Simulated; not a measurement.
# CrMg11O12, r2SCAN +U: a self-consistent calculation at fixed positions

Program: an electronic-structure code (development build), plane waves with its own PAW datasets. The cell is a crystal's, with a point defect. It was generated, and needn't be a real material.

## Input

Lengths are in Å, energies in eV and positions fractional. Keys for the starting density, mixing and convergence are left out.

```yaml
crystal:
  lattice:
    - [0.0, 4.1856207, 4.1856207]
    - [4.1856207, 0.0, 4.1856207]
    - [6.27843105, 6.27843105, 0.0]
  atoms:
    - { symbol: Cr, position: [0.0, 0.0, 0.0] }
    - { symbol: Mg, position: [0.0, 0.0, 0.333333333] }
    - { symbol: Mg, position: [0.0, 0.0, 0.666666667] }
    - { symbol: Mg, position: [0.0, 0.5, 0.0] }
    - { symbol: Mg, position: [0.0, 0.5, 0.333333333] }
    - { symbol: Mg, position: [0.0, 0.5, 0.666666667] }
    - { symbol: Mg, position: [0.5, 0.0, 0.0] }
    - { symbol: Mg, position: [0.5, 0.0, 0.333333333] }
    - { symbol: Mg, position: [0.5, 0.0, 0.666666667] }
    - { symbol: Mg, position: [0.5, 0.5, 0.0] }
    - { symbol: Mg, position: [0.5, 0.5, 0.333333333] }
    - { symbol: Mg, position: [0.5, 0.5, 0.666666667] }
    - { symbol: O, position: [0.25, 0.25, 0.166666667] }
    - { symbol: O, position: [0.25, 0.25, 0.5] }
    - { symbol: O, position: [0.25, 0.25, 0.833333333] }
    - { symbol: O, position: [0.25, 0.75, 0.166666667] }
    - { symbol: O, position: [0.25, 0.75, 0.5] }
    - { symbol: O, position: [0.25, 0.75, 0.833333333] }
    - { symbol: O, position: [0.75, 0.25, 0.166666667] }
    - { symbol: O, position: [0.75, 0.25, 0.5] }
    - { symbol: O, position: [0.75, 0.25, 0.833333333] }
    - { symbol: O, position: [0.75, 0.75, 0.166666667] }
    - { symbol: O, position: [0.75, 0.75, 0.5] }
    - { symbol: O, position: [0.75, 0.75, 0.833333333] }
kpoints:
  mp_grid: { grid: [4, 4, 3], shift: [0.0, 0.0, 0.0] }
magnetization:
  spin_polarized: true
  initial_magnetization: 4.0
scf:
  occupations: { method: fermi_dirac, width: 0.0273 }
hamiltonian:
  pseudopotentials: { kind: paw }
  xc: r2scan
  hubbard:
    projectors: all-electron-ortho-atomic
    sites: [{ species: Cr, l: d, u_eff: 2.54 }]
basis:
  ecutwfc: 500
```

## Result

- Free energy: -31432.1510 eV per cell, -1309.6730 eV per atom (its zero depends on the PAW datasets)
- Energy extrapolated to zero smearing: -31432.1510 eV per cell
- Valence electrons: 196
- k-points at the start of the run: 26 (the crystal's symmetry wasn't imposed)
- Spin: collinear
- Total spin moment of the cell: about 4.1 μB

Electrons near each atom are the smooth valence density's integral over a sphere (radii in Å: Cr 1.40, Mg 1.40, O 0.95). The spheres may overlap, only waves up to 11 Å⁻¹ are summed, and the values aren't ionic charges. The spin moments are the program's own, from other spheres that don't overlap.

| Atom | Electrons | Spin moment, μB |
|---|---|---|
| Cr 1 | 13.71 | 3.17 |
| Mg 2 | 9.79 | 0.00 |
| Mg 3 | 9.79 | 0.00 |
| Mg 4 | 9.79 | 0.00 |
| Mg 5 | 9.79 | 0.00 |
| Mg 6 | 9.79 | 0.00 |
| Mg 7 | 9.79 | 0.00 |
| Mg 8 | 9.79 | 0.00 |
| Mg 9 | 9.79 | 0.00 |
| Mg 10 | 9.79 | 0.00 |
| Mg 11 | 9.79 | 0.00 |
| Mg 12 | 9.79 | 0.00 |
| O 13 | 5.84 | 0.00 |
| O 14 | 5.84 | 0.00 |
| O 15 | 5.85 | 0.04 |
| O 16 | 5.85 | 0.04 |
| O 17 | 5.84 | 0.00 |
| O 18 | 5.84 | 0.00 |
| O 19 | 5.84 | 0.00 |
| O 20 | 5.84 | 0.00 |
| O 21 | 5.85 | 0.04 |
| O 22 | 5.85 | 0.04 |
| O 23 | 5.84 | 0.00 |
| O 24 | 5.84 | 0.00 |

Eigenvalues of the Hubbard occupation matrices (spin up; spin down):

- Cr 1 3d: 0.20 0.98 1.00 1.00 1.00; 0.06 0.06 0.06 0.13 0.15

Long-wave Fourier components of the smooth valence density, as its integral over the cell times exp(-iG·r), in electrons:

| h k l | d, Å | Re | Im |
|---|---|---|---|
| 0 0 1 | 7.250 | 3.65 | 0.00 |
| 1 1 1 | 5.126 | 3.31 | 0.00 |
| 0 1 0 | 4.833 | 3.25 | 0.00 |
| 0 1 1 | 4.833 | 3.32 | 0.00 |
| 1 0 0 | 4.833 | 3.25 | 0.00 |
| 1 0 1 | 4.833 | 3.22 | 0.00 |
| 1 1 0 | 4.186 | 2.99 | 0.00 |
| 1 1 2 | 4.186 | 3.06 | 0.00 |
| 0 0 2 | 3.625 | 2.76 | 0.00 |
| 0 1 -1 | 3.517 | 2.63 | 0.00 |
| 1 0 2 | 3.517 | 2.65 | 0.00 |
| 1 0 -1 | 3.517 | 2.73 | 0.00 |
| 0 1 2 | 3.517 | 2.77 | 0.00 |
| 1 1 3 | 2.960 | 2.31 | 0.00 |

This state isn't known to be the ground state.
